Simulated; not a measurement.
# Zn2Be4Se8, r2SCAN: a self-consistent calculation at fixed positions

Program: an electronic-structure code (development build), plane waves with its own PAW datasets. The cell is a known structure type with other elements put in, at an estimated volume. It was generated, and needn't be a real material.

## Input

Lengths are in Å, energies in eV and positions fractional. Keys for the starting density, mixing and convergence are left out.

```yaml
crystal:
  lattice:
    - [0.0, 5.194926, 5.194926]
    - [5.194926, 0.0, 5.194926]
    - [5.194926, 5.194926, 0.0]
  atoms:
    - { symbol: Zn, position: [0.0, 0.0, 0.0] }
    - { symbol: Zn, position: [0.25, 0.25, 0.25] }
    - { symbol: Be, position: [0.625, 0.625, 0.625] }
    - { symbol: Be, position: [0.125, 0.625, 0.625] }
    - { symbol: Be, position: [0.625, 0.625, 0.125] }
    - { symbol: Be, position: [0.625, 0.125, 0.625] }
    - { symbol: Se, position: [0.3842, 0.3842, 0.3842] }
    - { symbol: Se, position: [0.4026, 0.8658, 0.8658] }
    - { symbol: Se, position: [0.3842, 0.3842, 0.8474] }
    - { symbol: Se, position: [0.8658, 0.4026, 0.8658] }
    - { symbol: Se, position: [0.8474, 0.3842, 0.3842] }
    - { symbol: Se, position: [0.8658, 0.8658, 0.8658] }
    - { symbol: Se, position: [0.3842, 0.8474, 0.3842] }
    - { symbol: Se, position: [0.8658, 0.8658, 0.4026] }
kpoints:
  mp_grid: { grid: [3, 3, 3], shift: [0.0, 0.0, 0.0] }
magnetization:
  spin_polarized: false
scf:
  occupations: { method: methfessel_paxton, width: 0.0203 }
  lower_state_search: "off"
hamiltonian:
  pseudopotentials: { kind: paw }
  xc: r2scan
basis:
  ecutwfc: 500
```

## Result

- Free energy: -50854.0704 eV per cell, -3632.4336 eV per atom (its zero depends on the PAW datasets)
- Energy extrapolated to zero smearing: -50854.0696 eV per cell
- Valence electrons: 160
- k-points at the start of the run: 4
- Spin: not polarised

Electrons near each atom are the smooth valence density's integral over a sphere (radii in Å: Zn 1.40, Be 1.31, Se 1.40). The spheres may overlap, only waves up to 11 Å⁻¹ are summed, and the values aren't ionic charges.

| Atom | Electrons |
|---|---|
| Zn 1 | 11.43 |
| Zn 2 | 11.43 |
| Be 3 | 1.59 |
| Be 4 | 1.59 |
| Be 5 | 1.59 |
| Be 6 | 1.59 |
| Se 7 | 15.00 |
| Se 8 | 15.00 |
| Se 9 | 15.00 |
| Se 10 | 15.00 |
| Se 11 | 15.00 |
| Se 12 | 15.00 |
| Se 13 | 15.00 |
| Se 14 | 15.00 |

Long-wave Fourier components of the smooth valence density, as its integral over the cell times exp(-iG·r), in electrons:

| h k l | d, Å | Re | Im |
|---|---|---|---|
| 0 0 1 | 5.999 | 1.77 | -1.77 |
| 0 1 0 | 5.999 | 1.77 | -1.77 |
| 1 0 0 | 5.999 | 1.77 | -1.77 |
| 1 1 1 | 5.999 | 1.77 | 1.77 |
| 0 1 -1 | 3.673 | 19.7 | 0.00 |
| 1 0 -1 | 3.673 | 19.7 | 0.00 |
| 1 1 2 | 3.673 | 19.7 | 0.00 |
| 1 2 1 | 3.673 | 19.7 | 0.00 |
| 1 -1 0 | 3.673 | 19.7 | 0.00 |
| 2 1 1 | 3.673 | 19.7 | 0.00 |
| 0 1 2 | 3.133 | 7.48 | 7.48 |
| 0 2 1 | 3.133 | 7.48 | 7.48 |
| 1 0 2 | 3.133 | 7.48 | 7.48 |
| 1 1 -1 | 3.133 | 7.48 | -7.48 |

This state isn't known to be the ground state.
